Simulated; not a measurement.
# YbGe2Al2, PBE: a self-consistent calculation at fixed positions

Program: an electronic-structure code (development build), plane waves with its own PAW datasets. The cell is strained, with displaced atoms. It was generated, and needn't be a real material.

## Input

Lengths are in Å, energies in eV and positions fractional. Keys for the starting density, mixing and convergence are left out.

```yaml
crystal:
  lattice:
    - [2.076072, 3.626742, -0.042496]
    - [-2.106406, 3.644256, -0.049591]
    - [0.012002, -0.089935, 6.929083]
  atoms:
    - { symbol: Yb, position: [0.904702, 0.055421, 0.001395] }
    - { symbol: Ge, position: [0.265531, 0.271329, 0.263618] }
    - { symbol: Ge, position: [0.73008, 0.665164, 0.74298] }
    - { symbol: Al, position: [0.470884, 0.310241, 0.653493] }
    - { symbol: Al, position: [0.765748, 0.601236, 0.357077] }
kpoints:
  mp_grid: { grid: [5, 5, 3], shift: [0.0, 0.5, 0.5] }
magnetization:
  spin_polarized: false
scf:
  occupations: { method: fermi_dirac }
  lower_state_search: "off"
hamiltonian:
  pseudopotentials: { kind: paw }
  xc: pbe
basis:
  ecutwfc: 420
```

## Result

- Free energy: -23458.8836 eV per cell, -4691.7767 eV per atom (its zero depends on the PAW datasets)
- Energy extrapolated to zero smearing: -23458.8426 eV per cell
- Valence electrons: 58
- k-points at the start of the run: 38
- Spin: not polarised

Electrons near each atom are the smooth valence density's integral over a sphere (radii in Å: Yb 1.40, Ge 1.40, Al 1.40). The spheres may overlap, only waves up to 11 Å⁻¹ are summed, and the values aren't ionic charges.

| Atom | Electrons |
|---|---|
| Yb 1 | 22.11 |
| Ge 2 | 13.39 |
| Ge 3 | 13.27 |
| Al 4 | 2.16 |
| Al 5 | 2.57 |

Long-wave Fourier components of the smooth valence density, as its integral over the cell times exp(-iG·r), in electrons:

| h k l | d, Å | Re | Im |
|---|---|---|---|
| 0 0 1 | 6.927 | 17.7 | -0.10 |
| 0 1 0 | 3.638 | 9.04 | -7.98 |
| 1 1 0 | 3.635 | -1.86 | 0.60 |
| 1 0 0 | 3.612 | 11.8 | 10.9 |
| 0 0 2 | 3.464 | -3.59 | 0.63 |
| 1 1 -1 | 3.253 | 10.4 | 2.17 |
| 0 1 -1 | 3.242 | 35.0 | -1.60 |
| 1 0 -1 | 3.216 | 34.0 | 10.8 |
| 0 1 1 | 3.200 | -1.15 | -8.96 |
| 1 0 1 | 3.190 | -4.93 | 8.73 |
| 1 1 1 | 3.185 | 25.4 | 6.39 |
| 1 1 -2 | 2.540 | 30.1 | 8.19 |
| 0 1 -2 | 2.529 | 17.5 | -3.75 |
| 1 0 -2 | 2.513 | 11.8 | 8.11 |

This state isn't known to be the ground state.
